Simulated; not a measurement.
# Bi2V2H8, RPBE: a self-consistent calculation at fixed positions

Program: an electronic-structure code (development build), plane waves with its own PAW datasets. The cell is a known structure type with other elements put in, at an estimated volume. It was generated, and needn't be a real material.

## Input

Lengths are in Å, energies in eV and positions fractional. Keys for the starting density, mixing and convergence are left out.

```yaml
crystal:
  lattice:
    - [-0.033738, 4.994603, 0.0]
    - [2.531373, 2.497302, 5.739346]
    - [2.531373, 2.497302, -5.739346]
  atoms:
    - { symbol: Bi, position: [0.25, 0.6335, 0.3665] }
    - { symbol: Bi, position: [0.75, 0.3665, 0.6335] }
    - { symbol: V, position: [0.25, 0.13, 0.87] }
    - { symbol: V, position: [0.75, 0.87, 0.13] }
    - { symbol: H, position: [0.3612, 0.3547, 0.9383] }
    - { symbol: H, position: [0.1388, 0.0617, 0.6453] }
    - { symbol: H, position: [0.6388, 0.6453, 0.0617] }
    - { symbol: H, position: [0.8612, 0.9383, 0.3547] }
    - { symbol: H, position: [0.1204, 0.7099, 0.8113] }
    - { symbol: H, position: [0.3796, 0.1887, 0.2901] }
    - { symbol: H, position: [0.8796, 0.2901, 0.1887] }
    - { symbol: H, position: [0.6204, 0.8113, 0.7099] }
kpoints:
  mp_grid: { grid: [5, 4, 4], shift: [0.5, 0.0, 0.0] }
magnetization:
  spin_polarized: false
scf:
  occupations: { method: fermi_dirac }
  lower_state_search: "off"
hamiltonian:
  pseudopotentials: { kind: paw }
  xc: rpbe
basis:
  ecutwfc: 420
```

## Result

- Free energy: -30778.0796 eV per cell, -2564.8400 eV per atom (its zero depends on the PAW datasets)
- Energy extrapolated to zero smearing: -30777.9221 eV per cell
- Valence electrons: 64
- k-points at the start of the run: 27
- Spin: not polarised

Electrons near each atom are the smooth valence density's integral over a sphere (radii in Å: Bi 1.40, V 1.40, H 0.66). The spheres may overlap, only waves up to 11 Å⁻¹ are summed, and the values aren't ionic charges.

| Atom | Electrons |
|---|---|
| Bi 1 | 12.60 |
| Bi 2 | 12.60 |
| V 3 | 12.18 |
| V 4 | 12.18 |
| H 5 | 0.68 |
| H 6 | 0.68 |
| H 7 | 0.68 |
| H 8 | 0.68 |
| H 9 | 0.69 |
| H 10 | 0.69 |
| H 11 | 0.69 |
| H 12 | 0.69 |

Long-wave Fourier components of the smooth valence density, as its integral over the cell times exp(-iG·r), in electrons:

| h k l | d, Å | Re | Im |
|---|---|---|---|
| 0 1 -1 | 5.739 | -4.19 | 0.00 |
| 0 1 0 | 4.658 | 0.41 | 0.00 |
| 0 0 1 | 4.658 | 0.41 | 0.00 |
| 1 0 1 | 4.580 | -0.44 | 0.00 |
| 1 1 0 | 4.580 | 0.44 | 0.00 |
| 0 1 -2 | 3.060 | -1.10 | 0.00 |
| 0 2 -1 | 3.060 | -1.10 | 0.00 |
| 1 2 -1 | 3.037 | -3.11 | 0.00 |
| 1 -1 2 | 3.037 | 3.11 | 0.00 |
| 1 1 -1 | 3.037 | -32.3 | 0.00 |
| 1 -1 1 | 3.037 | 32.3 | 0.00 |
| 1 0 2 | 3.022 | 32.4 | 0.00 |
| 1 2 0 | 3.022 | -32.4 | 0.00 |
| 0 2 -2 | 2.870 | -28.6 | 0.00 |

This state isn't known to be the ground state.
